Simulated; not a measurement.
# Si2Os2Ho, PBE: a self-consistent calculation at fixed positions

Program: an electronic-structure code (development build), plane waves with its own PAW datasets. The cell is strained, with displaced atoms. It was generated, and needn't be a real material.

## Input

Lengths are in Å, energies in eV and positions fractional. Keys for the starting density, mixing and convergence are left out.

```yaml
crystal:
  lattice:
    - [0.007471, 4.008149, -0.00669]
    - [4.310298, 0.007471, -0.011323]
    - [2.172153, 2.015649, -4.842635]
  atoms:
    - { symbol: Si, position: [0.380717, 0.382031, 0.23918] }
    - { symbol: Si, position: [0.614085, 0.581833, 0.760935] }
    - { symbol: Os, position: [0.768351, 0.250924, 0.493538], spin: 2.0 }
    - { symbol: Os, position: [0.247245, 0.738178, 0.504505], spin: 2.0 }
    - { symbol: Ho, position: [0.953098, 0.938645, 0.023029], spin: -4.0 }
kpoints:
  mp_grid: { grid: [5, 5, 4], shift: [0.5, 0.0, 0.5] }
magnetization:
  spin_polarized: true
scf:
  occupations: { method: cold, width: 0.0973 }
hamiltonian:
  pseudopotentials: { kind: paw }
  xc: pbe
basis:
  ecutwfc: 420
```

## Result

- Free energy: -35362.6589 eV per cell, -7072.5318 eV per atom (its zero depends on the PAW datasets)
- Energy extrapolated to zero smearing: -35362.6577 eV per cell
- Valence electrons: 61
- k-points at the start of the run: 50
- Spin: collinear
- Total spin moment of the cell: about -3.8 μB

Electrons near each atom are the smooth valence density's integral over a sphere (radii in Å: Si 1.40, Os 1.40, Ho 1.40). The spheres may overlap, only waves up to 11 Å⁻¹ are summed, and the values aren't ionic charges. The spin moments are the program's own, from other spheres that don't overlap.

| Atom | Electrons | Spin moment, μB |
|---|---|---|
| Si 1 | 4.16 | 0.00 |
| Si 2 | 4.11 | 0.00 |
| Os 3 | 15.11 | -0.03 |
| Os 4 | 15.08 | -0.03 |
| Ho 5 | 18.90 | -3.69 |

Long-wave Fourier components of the smooth valence density, as its integral over the cell times exp(-iG·r), in electrons:

| h k l | d, Å | Re | Im |
|---|---|---|---|
| 0 0 1 | 4.834 | -8.16 | -2.66 |
| 0 1 1 | 3.945 | 13.0 | 3.52 |
| 0 1 0 | 3.929 | 10.6 | 5.57 |
| 1 0 1 | 3.707 | 11.9 | 2.30 |
| 1 0 0 | 3.698 | 13.5 | 4.35 |
| 1 1 1 | 2.940 | -4.33 | 7.27 |
| 1 -1 0 | 2.930 | -2.46 | 0.08 |
| 0 1 2 | 2.587 | 13.4 | 1.28 |
| 0 1 -1 | 2.574 | 12.2 | 6.16 |
| 1 1 2 | 2.519 | 25.5 | 4.42 |
| 1 0 2 | 2.515 | 12.4 | 0.09 |
| 1 0 -1 | 2.507 | 9.80 | 5.08 |
| 1 -1 -1 | 2.507 | 26.2 | -0.68 |
| 1 1 0 | 2.505 | 23.9 | 7.13 |

This state isn't known to be the ground state. An open f shell has many self-consistent states, and a run often ends in a higher one.
